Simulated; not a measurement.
# Cu2Cr4O8, PBE +U: a self-consistent calculation at fixed positions

Program: an electronic-structure code (development build), plane waves with its own PAW datasets. The cell is a known structure type with other elements put in, at an estimated volume. It was generated, and needn't be a real material.

## Input

Lengths are in Å, energies in eV and positions fractional. Keys for the starting density, mixing and convergence are left out.

```yaml
crystal:
  lattice:
    - [0.0, 4.1236571, 4.1236571]
    - [4.1236571, 0.0, 4.1236571]
    - [4.1236571, 4.1236571, 0.0]
  atoms:
    - { symbol: Cu, position: [0.125, 0.125, 0.125] }
    - { symbol: Cu, position: [0.875, 0.875, 0.875] }
    - { symbol: Cr, position: [0.5, 0.5, 0.5] }
    - { symbol: Cr, position: [0.0, 0.5, 0.5] }
    - { symbol: Cr, position: [0.5, 0.5, 0.0] }
    - { symbol: Cr, position: [0.5, 0.0, 0.5] }
    - { symbol: O, position: [0.2614, 0.2614, 0.2614] }
    - { symbol: O, position: [0.2842, 0.7386, 0.7386] }
    - { symbol: O, position: [0.2614, 0.2614, 0.7158] }
    - { symbol: O, position: [0.7386, 0.2842, 0.7386] }
    - { symbol: O, position: [0.7158, 0.2614, 0.2614] }
    - { symbol: O, position: [0.7386, 0.7386, 0.7386] }
    - { symbol: O, position: [0.2614, 0.7158, 0.2614] }
    - { symbol: O, position: [0.7386, 0.7386, 0.2842] }
kpoints:
  mp_grid: { grid: [4, 4, 4], shift: [0.0, 0.0, 0.0] }
magnetization:
  spin_polarized: true
scf:
  occupations: { method: tetrahedron }
hamiltonian:
  pseudopotentials: { kind: paw }
  xc: pbe
  hubbard:
    projectors: all-electron-ortho-atomic
    sites:
      - { species: Cr, l: d, u_eff: 1.12 }
      - { species: Cu, l: d, u_eff: 4.72 }
basis:
  ecutwfc: 420
```

## Result

- Free energy: -31298.4713 eV per cell, -2235.6051 eV per atom (its zero depends on the PAW datasets)
- Valence electrons: 142
- k-points at the start of the run: 36 (the crystal's symmetry wasn't imposed)
- Spin: collinear
- Total spin moment of the cell: about -10.0 μB

Electrons near each atom are the smooth valence density's integral over a sphere (radii in Å: Cu 1.40, Cr 1.40, O 0.95). The spheres may overlap, only waves up to 11 Å⁻¹ are summed, and the values aren't ionic charges. The spin moments are the program's own, from other spheres that don't overlap.

| Atom | Electrons | Spin moment, μB |
|---|---|---|
| Cu 1 | 19.10 | 0.23 |
| Cu 2 | 19.10 | 0.23 |
| Cr 3 | 14.25 | -2.25 |
| Cr 4 | 14.25 | -2.25 |
| Cr 5 | 14.25 | -2.25 |
| Cr 6 | 14.25 | -2.25 |
| O 7 | 5.75 | 0.06 |
| O 8 | 5.75 | 0.06 |
| O 9 | 5.75 | 0.06 |
| O 10 | 5.75 | 0.06 |
| O 11 | 5.75 | 0.06 |
| O 12 | 5.75 | 0.06 |
| O 13 | 5.75 | 0.06 |
| O 14 | 5.75 | 0.06 |

Long-wave Fourier components of the smooth valence density, as its integral over the cell times exp(-iG·r), in electrons:

| h k l | d, Å | Re | Im |
|---|---|---|---|
| 0 0 1 | 4.762 | -3.82 | 0.00 |
| 0 1 0 | 4.762 | -3.82 | 0.00 |
| 1 0 0 | 4.762 | -3.82 | 0.00 |
| 1 1 1 | 4.762 | 3.83 | 0.00 |
| 0 1 -1 | 2.916 | 29.5 | 0.00 |
| 1 0 -1 | 2.916 | 29.5 | 0.00 |
| 1 1 2 | 2.916 | -29.5 | 0.00 |
| 1 2 1 | 2.916 | -29.5 | 0.00 |
| 1 -1 0 | 2.916 | 29.5 | 0.00 |
| 2 1 1 | 2.916 | -29.5 | 0.00 |
| 0 1 2 | 2.487 | -33.8 | 0.00 |
| 0 2 1 | 2.487 | -33.8 | 0.00 |
| 1 0 2 | 2.487 | -33.8 | 0.00 |
| 1 1 -1 | 2.487 | 33.8 | 0.00 |

This state isn't known to be the ground state.
